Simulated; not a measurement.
# AgF6K, r2SCAN: a self-consistent calculation at fixed positions

Program: an electronic-structure code (development build), plane waves with its own PAW datasets. The cell is a known structure type with other elements put in, then strained and with its atoms displaced. It was generated, and needn't be a real material.

## Input

Lengths are in Å, energies in eV and positions fractional. Keys for the starting density, mixing and convergence are left out.

```yaml
crystal:
  lattice:
    - [5.095178, -0.014779, -0.013444]
    - [-0.651494, 5.059118, -0.002253]
    - [-0.647938, -0.724423, 5.012011]
  atoms:
    - { symbol: Ag, position: [0.004941, 0.999259, 0.002753] }
    - { symbol: F, position: [0.710334, 0.794253, 0.110215] }
    - { symbol: F, position: [0.112303, 0.726008, 0.795107] }
    - { symbol: F, position: [0.788792, 0.101601, 0.715992] }
    - { symbol: F, position: [0.279538, 0.201141, 0.895953] }
    - { symbol: F, position: [0.900332, 0.28332, 0.210175] }
    - { symbol: F, position: [0.216715, 0.904291, 0.283755] }
    - { symbol: K, position: [0.501613, 0.499418, 0.507459] }
kpoints:
  mp_grid: { grid: [4, 4, 4], shift: [0.0, 0.0, 0.0] }
magnetization:
  spin_polarized: false
scf:
  occupations: { method: tetrahedron }
  lower_state_search: "off"
hamiltonian:
  pseudopotentials: { kind: paw }
  xc: r2scan
basis:
  ecutwfc: 500
```

## Result

- Free energy: -13999.1049 eV per cell, -1749.8881 eV per atom (its zero depends on the PAW datasets)
- Valence electrons: 70
- k-points at the start of the run: 36
- Spin: not polarised

Electrons near each atom are the smooth valence density's integral over a sphere (radii in Å: Ag 1.40, F 0.96, K 1.40). The spheres may overlap, only waves up to 11 Å⁻¹ are summed, and the values aren't ionic charges.

| Atom | Electrons |
|---|---|
| Ag 1 | 19.63 |
| F 2 | 6.67 |
| F 3 | 6.70 |
| F 4 | 6.67 |
| F 5 | 6.71 |
| F 6 | 6.68 |
| F 7 | 6.70 |
| K 8 | 7.77 |

Long-wave Fourier components of the smooth valence density, as its integral over the cell times exp(-iG·r), in electrons:

| h k l | d, Å | Re | Im |
|---|---|---|---|
| 0 0 1 | 5.010 | 19.5 | -0.21 |
| 0 1 0 | 5.004 | 20.7 | -0.02 |
| 1 0 0 | 4.996 | 19.0 | -0.92 |
| 1 -1 0 | 3.833 | 16.9 | -0.29 |
| 1 0 -1 | 3.832 | 16.9 | -0.53 |
| 0 1 -1 | 3.827 | 17.5 | 0.50 |
| 0 1 1 | 3.310 | 20.9 | 0.01 |
| 1 0 1 | 3.302 | 21.1 | -1.19 |
| 1 1 0 | 3.298 | 20.8 | -1.58 |
| 1 -1 -1 | 3.049 | 12.9 | -0.29 |
| 1 -1 1 | 3.040 | 13.7 | -0.52 |
| 1 1 -1 | 3.037 | 14.1 | -1.68 |
| 1 1 1 | 2.539 | -15.8 | 0.46 |
| 0 0 2 | 2.505 | -0.32 | -0.58 |

This state isn't known to be the ground state.
